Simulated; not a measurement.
# BeTiB2O6, a composed functional: a self-consistent calculation at fixed positions

Program: an electronic-structure code (development build), plane waves with its own PAW datasets. The cell is a known structure type with other elements put in, then strained and with its atoms displaced. It was generated, and needn't be a real material.

## Input

Lengths are in Å, energies in eV and positions fractional. Keys for the starting density, mixing and convergence are left out.

```yaml
crystal:
  lattice:
    - [2.331367, 4.154765, 0.060364]
    - [-2.256607, 4.111603, 0.148659]
    - [-2.377578, 1.487422, 5.054268]
  atoms:
    - { symbol: Be, position: [0.986744, 0.009623, 0.989658] }
    - { symbol: Ti, position: [0.500328, 0.003039, 0.506396] }
    - { symbol: B, position: [0.784488, 0.450984, 0.296146] }
    - { symbol: B, position: [0.222225, 0.539857, 0.701526] }
    - { symbol: O, position: [0.087783, 0.278561, 0.293094] }
    - { symbol: O, position: [0.655644, 0.770125, 0.305784] }
    - { symbol: O, position: [0.581595, 0.347273, 0.294522] }
    - { symbol: O, position: [0.912966, 0.719973, 0.705732] }
    - { symbol: O, position: [0.358312, 0.216833, 0.703157] }
    - { symbol: O, position: [0.42139, 0.655108, 0.70269] }
kpoints:
  mp_grid: { grid: [5, 5, 4], shift: [0.0, 0.0, 0.0] }
magnetization:
  spin_polarized: false
scf:
  occupations: { method: fermi_dirac }
  lower_state_search: "off"
hamiltonian:
  pseudopotentials: { kind: paw }
  xc: { exchange: { b88: 0.58, rpw86: 0.42 }, correlation: lda }
basis:
  ecutwfc: 420
```

## Result

- Free energy: -6424.9002 eV per cell, -642.4900 eV per atom (its zero depends on the PAW datasets)
- Energy extrapolated to zero smearing: -6424.8996 eV per cell
- Valence electrons: 56
- k-points at the start of the run: 51
- Spin: not polarised

Electrons near each atom are the smooth valence density's integral over a sphere (radii in Å: Be 1.31, Ti 1.40, B 1.15, O 0.95). The spheres may overlap, only waves up to 11 Å⁻¹ are summed, and the values aren't ionic charges.

| Atom | Electrons |
|---|---|
| Be 1 | 0.66 |
| Ti 2 | 14.52 |
| B 3 | 6.75 |
| B 4 | 6.57 |
| O 5 | 6.16 |
| O 6 | 6.04 |
| O 7 | 6.08 |
| O 8 | 6.15 |
| O 9 | 6.11 |
| O 10 | 6.07 |

Long-wave Fourier components of the smooth valence density, as its integral over the cell times exp(-iG·r), in electrons:

| h k l | d, Å | Re | Im |
|---|---|---|---|
| 0 0 1 | 4.968 | -19.4 | 0.43 |
| 1 1 0 | 3.926 | -14.7 | 0.05 |
| 0 1 1 | 3.898 | -14.6 | 0.54 |
| 1 0 0 | 3.893 | -13.8 | 0.41 |
| 1 1 1 | 3.694 | 0.54 | -0.49 |
| 1 0 -1 | 3.567 | 0.34 | 0.52 |
| 0 1 0 | 3.424 | -0.24 | -0.16 |
| 0 1 2 | 2.802 | 16.6 | -0.35 |
| 1 0 1 | 2.727 | 16.5 | -0.90 |
| 1 1 -1 | 2.697 | 16.5 | 0.43 |
| 0 0 2 | 2.484 | -15.1 | -0.32 |
| 1 1 2 | 2.479 | 2.41 | 0.28 |
| 1 0 -2 | 2.409 | 2.08 | -0.53 |
| 2 1 0 | 2.381 | -0.88 | -0.25 |

This state isn't known to be the ground state.
